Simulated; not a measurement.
# SnMnF6, PBE +U: a self-consistent calculation at fixed positions

Program: an electronic-structure code (development build), plane waves with its own PAW datasets. The cell is strained, with displaced atoms. It was generated, and needn't be a real material.

## Input

Lengths are in Å, energies in eV and positions fractional. Keys for the starting density, mixing and convergence are left out.

```yaml
crystal:
  lattice:
    - [2.725905, 4.707904, -0.009922]
    - [-2.72444, 4.707058, -0.043716]
    - [0.028945, -3.165293, 4.741554]
  atoms:
    - { symbol: Sn, position: [0.999354, 0.000819, 0.993185] }
    - { symbol: Mn, position: [0.488114, 0.495324, 0.502267] }
    - { symbol: F, position: [0.428505, 0.802262, 0.242591] }
    - { symbol: F, position: [0.009651, 0.426302, 0.252664] }
    - { symbol: F, position: [0.807461, 0.019346, 0.239664] }
    - { symbol: F, position: [0.57256, 0.190215, 0.756973] }
    - { symbol: F, position: [0.002513, 0.57371, 0.765404] }
    - { symbol: F, position: [0.174936, 0.986005, 0.728236] }
kpoints:
  mp_grid: { grid: [4, 4, 4], shift: [0.0, 0.0, 0.0] }
magnetization:
  spin_polarized: true
scf:
  occupations: { method: fermi_dirac }
hamiltonian:
  pseudopotentials: { kind: paw }
  xc: pbe
  hubbard:
    projectors: all-electron-ortho-atomic
    sites: [{ species: Mn, l: d, u_eff: 2.07 }]
basis:
  ecutwfc: 420
```

## Result

- Free energy: -14773.6958 eV per cell, -1846.7120 eV per atom (its zero depends on the PAW datasets)
- Energy extrapolated to zero smearing: -14773.6958 eV per cell
- Valence electrons: 71
- k-points at the start of the run: 36
- Spin: collinear
- Total spin moment of the cell: about 5.0 μB

Electrons near each atom are the smooth valence density's integral over a sphere (radii in Å: Sn 1.40, Mn 1.40, F 0.96). The spheres may overlap, only waves up to 11 Å⁻¹ are summed, and the values aren't ionic charges. The spin moments are the program's own, from other spheres that don't overlap.

| Atom | Electrons | Spin moment, μB |
|---|---|---|
| Sn 1 | 12.38 | 0.00 |
| Mn 2 | 13.28 | 4.53 |
| F 3 | 6.65 | 0.01 |
| F 4 | 6.66 | 0.01 |
| F 5 | 6.67 | 0.01 |
| F 6 | 6.66 | 0.01 |
| F 7 | 6.67 | 0.01 |
| F 8 | 6.65 | 0.01 |

Eigenvalues of the Hubbard occupation matrices (spin up; spin down):

- Mn 2 3d: 1.00 1.00 1.00 1.00 1.00; 0.01 0.01 0.01 0.04 0.05

Long-wave Fourier components of the smooth valence density, as its integral over the cell times exp(-iG·r), in electrons:

| h k l | d, Å | Re | Im |
|---|---|---|---|
| 0 0 1 | 4.723 | -1.11 | 0.52 |
| 1 0 0 | 4.483 | 4.63 | -1.03 |
| 1 1 -1 | 4.482 | 4.72 | -0.82 |
| 0 1 0 | 4.453 | 3.85 | -0.50 |
| 0 1 -1 | 3.956 | 15.6 | -0.01 |
| 1 0 -1 | 3.918 | 15.2 | 1.16 |
| 1 1 0 | 3.900 | 17.1 | 1.89 |
| 1 1 -2 | 2.846 | 22.7 | 2.16 |
| 1 0 1 | 2.840 | 22.1 | 2.44 |
| 0 1 1 | 2.810 | 20.9 | 0.86 |
| 1 -1 0 | 2.725 | 3.58 | 1.29 |
| 2 1 -1 | 2.720 | 3.53 | 1.41 |
| 1 2 -1 | 2.719 | 3.52 | 1.72 |
| 0 1 -2 | 2.447 | -7.06 | 1.85 |

This state isn't known to be the ground state.
